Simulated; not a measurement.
# V2Cu2Li2O8, PBE +U: a self-consistent calculation at fixed positions

Program: an electronic-structure code (development build), plane waves with its own PAW datasets. The cell matches entry 1007065 of the Crystallography Open Database, at 1.008 times its volume per atom.

## Input

Lengths are in Å, energies in eV and positions fractional. Keys for the starting density, mixing and convergence are left out.

```yaml
crystal:
  lattice:
    - [-2.83377739, 2.91299481, 4.38704038]
    - [2.83377739, -2.91299481, 4.38704038]
    - [2.83377739, 2.91299481, -4.38704038]
  atoms:
    - { symbol: V, position: [0.625, 0.375, 0.25], spin: 2.0 }
    - { symbol: V, position: [0.375, 0.625, 0.75], spin: 2.0 }
    - { symbol: Cu, position: [0.0, 0.0, 0.0], spin: 1.0 }
    - { symbol: Cu, position: [0.5, 0.0, 0.5], spin: 1.0 }
    - { symbol: Li, position: [0.0, 0.0, 0.5] }
    - { symbol: Li, position: [0.0, 0.5, 0.0] }
    - { symbol: O, position: [0.25, 0.25, 0.0] }
    - { symbol: O, position: [0.75, 0.25, 0.5] }
    - { symbol: O, position: [0.75, 0.75, 0.0] }
    - { symbol: O, position: [0.25, 0.75, 0.5] }
    - { symbol: O, position: [0.25, 0.25, 0.5] }
    - { symbol: O, position: [0.25, 0.75, 0.0] }
    - { symbol: O, position: [0.75, 0.25, 0.0] }
    - { symbol: O, position: [0.75, 0.75, 0.5] }
kpoints:
  mp_grid: { grid: [4, 4, 5], shift: [0.5, 0.0, 0.0] }
magnetization:
  spin_polarized: true
scf:
  occupations: { method: methfessel_paxton, width: 0.1912 }
hamiltonian:
  pseudopotentials: { kind: paw }
  xc: pbe
  hubbard:
    projectors: all-electron-ortho-atomic
    sites:
      - { species: Cu, l: d, u_eff: 6.02 }
      - { species: V, l: d, u_eff: 3.73 }
      - { species: O, l: p, u_eff: 3.53 }
total_charge: -2
basis:
  ecutwfc: 420
```

## Result

- Free energy: -23990.6143 eV per cell, -1713.6153 eV per atom (its zero depends on the PAW datasets)
- Energy extrapolated to zero smearing: -23990.6173 eV per cell
- Valence electrons: 120
- k-points at the start of the run: 40
- Spin: collinear
- Total spin moment of the cell: about 0.0 μB

Electrons near each atom are the smooth valence density's integral over a sphere (radii in Å: V 1.40, Cu 1.40, Li 1.40, O 0.95). The spheres may overlap, only waves up to 11 Å⁻¹ are summed, and the values aren't ionic charges. The spin moments are the program's own, from other spheres that don't overlap.

| Atom | Electrons | Spin moment, μB |
|---|---|---|
| V 1 | 13.70 | 0.72 |
| V 2 | 13.70 | 0.72 |
| Cu 3 | 18.84 | -0.62 |
| Cu 4 | 18.84 | -0.63 |
| Li 5 | 3.56 | 0.00 |
| Li 6 | 3.56 | 0.00 |
| O 7 | 5.78 | -0.03 |
| O 8 | 5.78 | -0.03 |
| O 9 | 5.78 | -0.03 |
| O 10 | 5.78 | -0.03 |
| O 11 | 5.82 | -0.13 |
| O 12 | 5.82 | -0.13 |
| O 13 | 5.82 | -0.13 |
| O 14 | 5.82 | -0.13 |

Long-wave Fourier components of the smooth valence density, as its integral over the cell times exp(-iG·r), in electrons:

| h k l | d, Å | Re | Im |
|---|---|---|---|
| 0 1 -1 | 4.854 | 10.0 | 0.00 |
| 1 0 0 | 4.854 | -10.0 | 0.00 |
| 0 1 0 | 4.761 | 18.8 | 0.00 |
| 1 0 -1 | 4.761 | 18.8 | 0.00 |
| 1 1 -1 | 4.387 | 28.0 | 0.00 |
| 0 2 -1 | 2.981 | -16.1 | 0.00 |
| 1 1 0 | 2.981 | 16.1 | 0.00 |
| 1 1 -2 | 2.981 | -16.1 | 0.00 |
| 2 0 -1 | 2.981 | 16.1 | 0.00 |
| 1 -1 1 | 2.913 | 9.21 | 0.00 |
| 1 -1 -1 | 2.834 | 40.1 | 0.00 |
| 1 2 -2 | 2.614 | 14.0 | 0.00 |
| 2 1 -1 | 2.614 | -14.0 | 0.00 |
| 2 1 -2 | 2.599 | 37.5 | 0.00 |

This state isn't known to be the ground state.
